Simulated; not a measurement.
# Co2Cu4O6, r2SCAN: a self-consistent calculation at fixed positions

Program: an electronic-structure code (development build), plane waves with its own PAW datasets. The cell is strained, with displaced atoms. It was generated, and needn't be a real material.

## Input

Lengths are in Å, energies in eV and positions fractional. Keys for the starting density, mixing and convergence are left out.

```yaml
crystal:
  lattice:
    - [9.400509, -0.107489, -0.158795]
    - [-0.045471, 3.929242, -0.068395]
    - [-0.053975, -0.054955, 3.227367]
  atoms:
    - { symbol: Co, position: [0.259437, 0.223475, 0.312907] }
    - { symbol: Co, position: [0.761108, 0.710789, 0.722032] }
    - { symbol: Cu, position: [0.08158, 0.76027, 0.795299] }
    - { symbol: Cu, position: [0.426483, 0.737859, 0.751303] }
    - { symbol: Cu, position: [0.572501, 0.222887, 0.21243] }
    - { symbol: Cu, position: [0.902592, 0.188027, 0.181622] }
    - { symbol: O, position: [0.257372, 0.747338, 0.397142] }
    - { symbol: O, position: [0.735828, 0.287055, 0.515126] }
    - { symbol: O, position: [0.108393, 0.266882, 0.888882] }
    - { symbol: O, position: [0.41518, 0.26208, 0.885846] }
    - { symbol: O, position: [0.570898, 0.701718, 0.1192] }
    - { symbol: O, position: [0.925307, 0.78723, 0.162094] }
kpoints:
  mp_grid: { grid: [2, 5, 6], shift: [0.5, 0.5, 0.0] }
magnetization:
  spin_polarized: false
scf:
  occupations: { method: fermi_dirac }
  lower_state_search: "off"
hamiltonian:
  pseudopotentials: { kind: paw }
  xc: r2scan
basis:
  ecutwfc: 500
```

## Result

- Free energy: -40188.6913 eV per cell, -3349.0576 eV per atom (its zero depends on the PAW datasets)
- Energy extrapolated to zero smearing: -40188.5672 eV per cell
- Valence electrons: 146
- k-points at the start of the run: 30
- Spin: not polarised

Electrons near each atom are the smooth valence density's integral over a sphere (radii in Å: Co 1.39, Cu 1.40, O 0.95). The spheres may overlap, only waves up to 11 Å⁻¹ are summed, and the values aren't ionic charges.

| Atom | Electrons |
|---|---|
| Co 1 | 16.82 |
| Co 2 | 16.76 |
| Cu 3 | 18.89 |
| Cu 4 | 19.39 |
| Cu 5 | 19.65 |
| Cu 6 | 19.70 |
| O 7 | 5.69 |
| O 8 | 5.77 |
| O 9 | 5.64 |
| O 10 | 5.73 |
| O 11 | 5.71 |
| O 12 | 5.86 |

Long-wave Fourier components of the smooth valence density, as the integral over the cell of the density times exp(-iG·r), in electrons:

| h k l | d, Å | Re | Im |
|---|---|---|---|
| 1 0 0 | 9.395 | -3.06 | -0.08 |
| 2 0 0 | 4.697 | 5.17 | 4.46 |
| 0 1 0 | 3.927 | 4.98 | 1.00 |
| 1 -1 0 | 3.654 | 3.32 | -5.59 |
| 1 1 0 | 3.593 | 9.52 | 2.37 |
| 0 0 1 | 3.224 | 11.4 | -1.41 |
| 3 0 0 | 3.131 | -9.93 | -0.12 |
| 1 0 -1 | 3.082 | -1.51 | 1.54 |
| 2 -1 0 | 3.049 | 4.71 | -1.54 |
| 1 0 1 | 3.018 | 11.4 | 4.97 |
| 2 1 0 | 2.978 | 4.90 | 8.69 |
| 2 0 -1 | 2.702 | 22.8 | -3.83 |
| 2 0 1 | 2.617 | 26.9 | 0.36 |
| 0 1 -1 | 2.536 | 60.4 | 9.49 |

This state isn't known to be the ground state. Spin polarisation was switched off, and a magnetic state may lie much lower.
